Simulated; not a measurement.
# Br7Be4Te, PBE: a self-consistent calculation at fixed positions

Program: an electronic-structure code (development build), plane waves with its own PAW datasets. The cell is a known structure type with other elements put in, then strained and with its atoms displaced. It was generated, and needn't be a real material.

## Input

Lengths are in Å, energies in eV and positions fractional. Keys for the starting density, mixing and convergence are left out.

```yaml
crystal:
  lattice:
    - [0.04815, 4.902912, 4.875534]
    - [4.922239, -0.087152, 5.010836]
    - [4.908069, 5.024043, -0.072981]
  atoms:
    - { symbol: Br, position: [0.750918, 0.74112, 0.754872] }
    - { symbol: Br, position: [0.747757, 0.253935, 0.227232] }
    - { symbol: Br, position: [0.764765, 0.233949, 0.740783] }
    - { symbol: Br, position: [0.231443, 0.78027, 0.768569] }
    - { symbol: Br, position: [0.278654, 0.72606, 0.263497] }
    - { symbol: Br, position: [0.731265, 0.750867, 0.266785] }
    - { symbol: Br, position: [0.223097, 0.261313, 0.76499] }
    - { symbol: Be, position: [0.64779, 0.623515, 0.584988] }
    - { symbol: Be, position: [0.157438, 0.645568, 0.579165] }
    - { symbol: Be, position: [0.623743, 0.637332, 0.131026] }
    - { symbol: Be, position: [0.627691, 0.088507, 0.662305] }
    - { symbol: Te, position: [0.010418, 0.03232, 0.0015] }
kpoints:
  mp_grid: { grid: [3, 3, 3], shift: [0.5, 0.0, 0.0] }
magnetization:
  spin_polarized: false
scf:
  occupations: { method: fermi_dirac }
  lower_state_search: "off"
hamiltonian:
  pseudopotentials: { kind: paw }
  xc: pbe
basis:
  ecutwfc: 420
```

## Result

- Free energy: -26822.4007 eV per cell, -2235.2001 eV per atom (its zero depends on the PAW datasets)
- Energy extrapolated to zero smearing: -26822.3192 eV per cell
- Valence electrons: 73
- k-points at the start of the run: 14
- Spin: not polarised

Electrons near each atom are the smooth valence density's integral over a sphere (radii in Å: Br 1.40, Be 1.31, Te 1.40). The spheres may overlap, only waves up to 11 Å⁻¹ are summed, and the values aren't ionic charges.

| Atom | Electrons |
|---|---|
| Br 1 | 6.38 |
| Br 2 | 6.51 |
| Br 3 | 6.36 |
| Br 4 | 6.37 |
| Br 5 | 6.56 |
| Br 6 | 6.47 |
| Br 7 | 6.54 |
| Be 8 | 2.52 |
| Be 9 | 2.60 |
| Be 10 | 2.79 |
| Be 11 | 2.35 |
| Te 12 | 15.08 |

Long-wave Fourier components of the smooth valence density, as its integral over the cell times exp(-iG·r), in electrons:

| h k l | d, Å | Re | Im |
|---|---|---|---|
| 0 1 0 | 5.814 | 11.6 | 4.88 |
| 0 0 1 | 5.792 | 12.0 | 6.77 |
| 1 1 1 | 5.683 | 11.5 | -10.6 |
| 1 0 0 | 5.609 | 11.7 | 6.41 |
| 1 0 1 | 5.004 | 17.9 | 1.97 |
| 1 1 0 | 4.976 | 17.5 | -5.26 |
| 0 1 1 | 4.891 | 18.4 | -2.08 |
| 0 1 -1 | 3.604 | 6.87 | -5.00 |
| 1 2 1 | 3.511 | 6.13 | -3.24 |
| 1 1 2 | 3.510 | 6.89 | -3.58 |
| 1 -1 0 | 3.485 | 7.17 | 3.41 |
| 1 0 -1 | 3.466 | 7.20 | -3.24 |
| 2 1 1 | 3.457 | 6.59 | -3.05 |
| 1 0 2 | 3.047 | 12.3 | -3.23 |

This state isn't known to be the ground state.
